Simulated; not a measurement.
# Ni2GaNb, LDA: a self-consistent calculation at fixed positions

Program: an electronic-structure code (development build), plane waves with its own PAW datasets. The cell is a known structure type with other elements put in, at an estimated volume. It was generated, and needn't be a real material.

## Input

Lengths are in Å, energies in eV and positions fractional. Keys for the starting density, mixing and convergence are left out.

```yaml
crystal:
  lattice:
    - [0.0, 2.95931036, 2.95931036]
    - [2.95931036, 0.0, 2.95931036]
    - [2.95931036, 2.95931036, 0.0]
  atoms:
    - { symbol: Ni, position: [0.25, 0.25, 0.25], spin: 2, spin_axis: [1.0, 0.0, 0.0] }
    - { symbol: Ni, position: [0.75, 0.75, 0.75], spin: 2, spin_axis: [1.0, 0.0, 0.0] }
    - { symbol: Ga, position: [0.0, 0.0, 0.0] }
    - { symbol: Nb, position: [0.5, 0.5, 0.5], spin: 1, spin_axis: [1.0, 0.0, 0.0] }
kpoints:
  mp_grid: { grid: [5, 5, 5], shift: [0.0, 0.0, 0.0] }
magnetization:
  noncollinear: true
  spin_orbit: false
  spin_spiral: { q: [0.0, 0.0, 0.0] }
scf:
  occupations: { method: fermi_dirac }
hamiltonian:
  pseudopotentials: { kind: paw }
  xc: lda
basis:
  ecutwfc: 420
```

## Result

- Free energy: -19697.9302 eV per cell, -4924.4825 eV per atom (its zero depends on the PAW datasets)
- Energy extrapolated to zero smearing: -19697.9052 eV per cell
- Valence electrons: 62
- k-points at the start of the run: 10
- Spin: spinor wavefunctions, with every site's spin moment under 0.01 μB

Electrons near each atom are the smooth valence density's integral over a sphere (radii in Å: Ni 1.38, Ga 1.40, Nb 1.40). The spheres may overlap, only waves up to 11 Å⁻¹ are summed, and the values aren't ionic charges.

| Atom | Electrons |
|---|---|
| Ni 1 | 18.12 |
| Ni 2 | 18.12 |
| Ga 3 | 12.64 |
| Nb 4 | 11.59 |

Long-wave Fourier components of the smooth valence density, as the integral over the cell of the density times exp(-iG·r), in electrons:

| h k l | d, Å | Re | Im |
|---|---|---|---|
| 0 0 1 | 3.417 | 2.01 | 0.00 |
| 0 1 0 | 3.417 | 2.01 | 0.00 |
| 1 0 0 | 3.417 | 2.01 | 0.00 |
| 1 1 1 | 3.417 | 2.01 | 0.00 |
| 0 1 1 | 2.959 | -11.4 | 0.00 |
| 1 0 1 | 2.959 | -11.4 | 0.00 |
| 1 1 0 | 2.959 | -11.4 | 0.00 |
| 0 1 -1 | 2.092 | 32.8 | 0.00 |
| 1 0 -1 | 2.092 | 32.8 | 0.00 |
| 1 1 2 | 2.092 | 32.8 | 0.00 |
| 1 2 1 | 2.092 | 32.8 | 0.00 |
| 1 -1 0 | 2.092 | 32.8 | 0.00 |
| 2 1 1 | 2.092 | 32.8 | 0.00 |
| 0 1 2 | 1.784 | 3.40 | 0.00 |

This state isn't known to be the ground state.
